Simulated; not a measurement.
# Sb2P2O10, PBE: a self-consistent calculation at fixed positions

Program: an electronic-structure code (development build), plane waves with its own PAW datasets. The cell matches entry 1530584 of the Crystallography Open Database, at 1.020 times its volume per atom.

## Input

Lengths are in Å, energies in eV and positions fractional. Keys for the starting density, mixing and convergence are left out.

```yaml
crystal:
  lattice:
    - [3.417648, 4.042699, 0.0]
    - [3.417648, -4.042699, 0.0]
    - [3.097786, 0.0, -6.379624]
  atoms:
    - { symbol: Sb, position: [0.0, 0.0, 0.0] }
    - { symbol: Sb, position: [0.0, 0.0, 0.5] }
    - { symbol: P, position: [0.3348, 0.6652, 0.75] }
    - { symbol: P, position: [0.6652, 0.3348, 0.25] }
    - { symbol: O, position: [0.8635, 0.3133, 0.3746] }
    - { symbol: O, position: [0.6867, 0.1365, 0.1254] }
    - { symbol: O, position: [0.1365, 0.6867, 0.6254] }
    - { symbol: O, position: [0.3133, 0.8635, 0.8746] }
    - { symbol: O, position: [0.6288, 0.7408, 0.5988] }
    - { symbol: O, position: [0.2592, 0.3712, 0.9012] }
    - { symbol: O, position: [0.3712, 0.2592, 0.4012] }
    - { symbol: O, position: [0.7408, 0.6288, 0.0988] }
    - { symbol: O, position: [0.9105, 0.0895, 0.75] }
    - { symbol: O, position: [0.0895, 0.9105, 0.25] }
kpoints:
  mp_grid: { grid: [4, 4, 3], shift: [0.0, 0.0, 0.0] }
magnetization:
  spin_polarized: false
scf:
  occupations: { method: fermi_dirac }
  lower_state_search: "off"
hamiltonian:
  pseudopotentials: { kind: paw }
  xc: pbe
basis:
  ecutwfc: 420
```

## Result

- Free energy: -20153.9511 eV per cell, -1439.5679 eV per atom (its zero depends on the PAW datasets)
- Energy extrapolated to zero smearing: -20153.9511 eV per cell
- Valence electrons: 100
- k-points at the start of the run: 17
- Spin: not polarised

Electrons near each atom are the smooth valence density's integral over a sphere (radii in Å: Sb 1.40, P 1.39, O 0.95). The spheres may overlap, only waves up to 11 Å⁻¹ are summed, and the values aren't ionic charges.

| Atom | Electrons |
|---|---|
| Sb 1 | 13.92 |
| Sb 2 | 13.92 |
| P 3 | 9.67 |
| P 4 | 9.67 |
| O 5 | 5.93 |
| O 6 | 5.93 |
| O 7 | 5.93 |
| O 8 | 5.93 |
| O 9 | 5.95 |
| O 10 | 5.95 |
| O 11 | 5.95 |
| O 12 | 5.95 |
| O 13 | 5.80 |
| O 14 | 5.80 |

Long-wave Fourier components of the smooth valence density, as its integral over the cell times exp(-iG·r), in electrons:

| h k l | d, Å | Re | Im |
|---|---|---|---|
| 0 1 0 | 4.894 | 23.9 | 0.00 |
| 1 0 0 | 4.894 | 23.9 | 0.00 |
| 0 1 1 | 4.765 | -11.4 | 0.00 |
| 1 0 1 | 4.765 | 11.4 | 0.00 |
| 1 -1 0 | 4.043 | 19.1 | 0.00 |
| 1 -1 1 | 3.415 | -15.0 | 0.00 |
| 1 -1 -1 | 3.415 | 15.0 | 0.00 |
| 0 1 -1 | 3.360 | 13.0 | 0.00 |
| 1 0 -1 | 3.360 | -13.0 | 0.00 |
| 0 1 2 | 3.236 | 26.5 | 0.00 |
| 1 0 2 | 3.236 | 26.5 | 0.00 |
| 0 0 2 | 3.190 | 11.1 | 0.00 |
| 1 1 0 | 3.074 | 25.6 | 0.00 |
| 1 1 2 | 2.949 | 4.83 | 0.00 |

This state isn't known to be the ground state.
